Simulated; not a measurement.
# Co3IrGa2, r2SCAN: a self-consistent calculation at fixed positions

Program: an electronic-structure code (development build), plane waves with its own PAW datasets. The cell is a slab in vacuum. It was generated, and needn't be a real material.

## Input

Lengths are in Å, energies in eV and positions fractional. Keys for the starting density, mixing and convergence are left out.

```yaml
crystal:
  lattice:
    - [8.78585, 0.0, 0.0]
    - [-0.038119, -3.877456, 0.0]
    - [0.0, 0.0, 16.118691]
  atoms:
    - { symbol: Co, position: [0.631943, 0.494534, 0.151359] }
    - { symbol: Co, position: [0.865269, 0.468522, 0.363008] }
    - { symbol: Co, position: [0.177238, 0.51793, 0.150045] }
    - { symbol: Ir, position: [0.355256, 0.989649, 0.367507] }
    - { symbol: Ga, position: [0.395546, 0.992514, 0.076898] }
    - { symbol: Ga, position: [0.870332, 0.983301, 0.21717] }
kpoints:
  mp_grid: { grid: [2, 5, 1], shift: [0.0, 0.5, 0.0] }
magnetization:
  spin_polarized: false
scf:
  occupations: { method: fermi_dirac, width: 0.0669 }
  lower_state_search: "off"
hamiltonian:
  pseudopotentials: { kind: paw }
  xc: r2scan
basis:
  ecutwfc: 500
```

## Result

- Free energy: -34899.3297 eV per cell, -5816.5549 eV per atom (its zero depends on the PAW datasets)
- Energy extrapolated to zero smearing: -34899.0588 eV per cell
- Valence electrons: 94
- k-points at the start of the run: 6
- Spin: not polarised

Electrons near each atom are the smooth valence density's integral over a sphere (radii in Å: Co 1.39, Ir 1.40, Ga 1.40). The spheres may overlap, only waves up to 11 Å⁻¹ are summed, and the values aren't ionic charges.

| Atom | Electrons |
|---|---|
| Co 1 | 15.81 |
| Co 2 | 15.74 |
| Co 3 | 15.77 |
| Ir 4 | 15.29 |
| Ga 5 | 11.52 |
| Ga 6 | 11.51 |

Long-wave Fourier components of the smooth valence density, as its integral over the cell times exp(-iG·r), in electrons:

| h k l | d, Å | Re | Im |
|---|---|---|---|
| 0 0 1 | 16.119 | 11.3 | -70.8 |
| 1 0 0 | 8.785 | -4.17 | -1.60 |
| 0 0 2 | 8.059 | -18.5 | -14.0 |
| 1 0 1 | 7.714 | -6.20 | -7.31 |
| 1 0 -1 | 7.714 | -12.5 | -4.27 |
| 1 0 2 | 5.939 | -16.7 | -2.88 |
| 1 0 -2 | 5.939 | -7.12 | -20.8 |
| 0 0 3 | 5.373 | -9.94 | -27.6 |
| 1 0 3 | 4.584 | -14.7 | 13.0 |
| 1 0 -3 | 4.584 | 14.3 | -17.4 |
| 2 0 0 | 4.393 | -13.1 | 22.0 |
| 2 0 1 | 4.238 | 13.8 | -10.3 |
| 2 0 -1 | 4.238 | -14.6 | -32.6 |
| 0 0 4 | 4.030 | -45.0 | 8.11 |

This state isn't known to be the ground state.
